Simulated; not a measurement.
# Ga3, revPBE0: a self-consistent calculation at fixed positions

Program: an electronic-structure code (development build), plane waves with its own PAW datasets. The system is an isolated atom, molecule or cluster in a periodic box.

## Input

Lengths are in Å, energies in eV and positions fractional. Keys for the starting density, mixing and convergence are left out.

```yaml
crystal:
  lattice:
    - [12.427467, 0.0, 0.0]
    - [0.0, 12.427467, 0.0]
    - [0.0, 0.0, 12.427467]
  atoms:
    - { symbol: Ga, position: [0.5, 0.5, 0.5] }
    - { symbol: Ga, position: [0.5, 0.66815861, 0.383257388] }
    - { symbol: Ga, position: [0.66815861, 0.5, 0.616742612] }
kpoints:
  mp_grid: { grid: [1, 1, 1], shift: [0, 0, 0] }
magnetization:
  spin_polarized: true
scf:
  occupations: { method: gaussian, width: 0.1756 }
hamiltonian:
  pseudopotentials: { kind: paw }
  xc: revpbe0
basis:
  ecutwfc: 420
```

## Result

- Free energy: -11355.0977 eV per cell, -3785.0326 eV per atom (its zero depends on the PAW datasets)
- Valence electrons: 39
- k-points at the start of the run: 1
- Spin: collinear
- Total spin moment of the cell: about 3.0 μB

Electrons near each atom are the smooth valence density's integral over a sphere (radii in Å: Ga 1.40). The spheres may overlap, only waves up to 11 Å⁻¹ are summed, and the values aren't ionic charges. The spin moments are the program's own, from other spheres that don't overlap.

| Atom | Electrons | Spin moment, μB |
|---|---|---|
| Ga 1 | 11.80 | 0.31 |
| Ga 2 | 11.58 | 0.20 |
| Ga 3 | 11.58 | 0.20 |

Long-wave Fourier components of the smooth valence density, as its integral over the cell times exp(-iG·r), in electrons:

| h k l | d, Å | Re | Im |
|---|---|---|---|
| 0 0 1 | 12.428 | -31.4 | 0.00 |
| 0 1 0 | 12.428 | -31.5 | 10.9 |
| 1 0 0 | 12.428 | -31.5 | 10.9 |
| 0 1 1 | 8.787 | 33.1 | -12.1 |
| 0 1 -1 | 8.787 | 18.8 | -3.73 |
| 1 0 1 | 8.787 | 18.8 | -3.73 |
| 1 0 -1 | 8.787 | 33.1 | -12.1 |
| 1 1 0 | 8.787 | 24.4 | -21.3 |
| 1 -1 0 | 8.787 | 24.4 | 0.00 |
| 1 1 1 | 7.175 | -20.8 | 15.4 |
| 1 1 -1 | 7.175 | -20.8 | 15.4 |
| 1 -1 1 | 7.175 | -6.92 | 0.00 |
| 1 -1 -1 | 7.175 | -34.7 | 0.00 |
| 0 0 2 | 6.214 | 14.1 | 0.00 |

This state isn't known to be the ground state.
